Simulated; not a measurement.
# MnSr3O, HSE06: a self-consistent calculation at fixed positions

Program: an electronic-structure code (development build), plane waves with its own PAW datasets. The cell is a known structure type with other elements put in, at an estimated volume. It was generated, and needn't be a real material.

## Input

Lengths are in Å, energies in eV and positions fractional. Keys for the starting density, mixing and convergence are left out.

```yaml
crystal:
  lattice:
    - [4.90570747, 0.0, 0.0]
    - [0.0, 4.90570747, 0.0]
    - [0.0, 0.0, 4.90570747]
  atoms:
    - { symbol: Mn, position: [0.5, 0.5, 0.5], spin: 4.5 }
    - { symbol: Sr, position: [0.5, 0.0, 0.0] }
    - { symbol: Sr, position: [0.0, 0.5, 0.0] }
    - { symbol: Sr, position: [0.0, 0.0, 0.5] }
    - { symbol: O, position: [0.0, 0.0, 0.0] }
kpoints:
  mp_grid: { grid: [2, 2, 2], shift: [0, 0, 0] }
magnetization:
  spin_polarized: true
scf:
  occupations: { method: fermi_dirac }
hamiltonian:
  pseudopotentials: { kind: paw }
  xc: hse06
basis:
  ecutwfc: 420
```

## Result

The hybrid ran on the mesh above. Its free energy and density were then corrected to a 4×4×4 mesh, by adding the change that a PBE run showed between the two meshes.

- Free energy: -15106.7057 eV per cell, -3021.3411 eV per atom (its zero depends on the PAW datasets)
- Valence electrons: 51
- k-points at the start of the run: 4
- Spin: collinear
- Total spin moment of the cell: about 6.2 μB

Electrons near each atom are the smooth valence density's integral over a sphere (radii in Å: Mn 1.40, Sr 1.40, O 0.95). The spheres may overlap, only waves up to 11 Å⁻¹ are summed, and the values aren't ionic charges. The spin moments are the program's own, from other spheres that don't overlap.

| Atom | Electrons | Spin moment, μB |
|---|---|---|
| Mn 1 | 13.80 | 5.01 |
| Sr 2 | 8.17 | 0.03 |
| Sr 3 | 8.17 | 0.03 |
| Sr 4 | 8.17 | 0.03 |
| O 5 | 5.74 | 0.00 |

Long-wave Fourier components of the smooth valence density, as its integral over the cell times exp(-iG·r), in electrons:

| h k l | d, Å | Re | Im |
|---|---|---|---|
| 0 0 1 | 4.906 | -0.26 | 0.00 |
| 0 1 0 | 4.906 | -0.26 | 0.00 |
| 1 0 0 | 4.906 | -0.26 | 0.00 |
| 0 1 1 | 3.469 | 10.6 | 0.00 |
| 0 1 -1 | 3.469 | 10.6 | 0.00 |
| 1 0 1 | 3.469 | 10.6 | 0.00 |
| 1 0 -1 | 3.469 | 10.6 | 0.00 |
| 1 1 0 | 3.469 | 10.6 | 0.00 |
| 1 -1 0 | 3.469 | 10.6 | 0.00 |
| 1 1 1 | 2.832 | -18.2 | 0.00 |
| 1 1 -1 | 2.832 | -18.2 | 0.00 |
| 1 -1 1 | 2.832 | -18.2 | 0.00 |
| 1 -1 -1 | 2.832 | -18.2 | 0.00 |
| 0 0 2 | 2.453 | 23.5 | 0.00 |

This state isn't known to be the ground state.
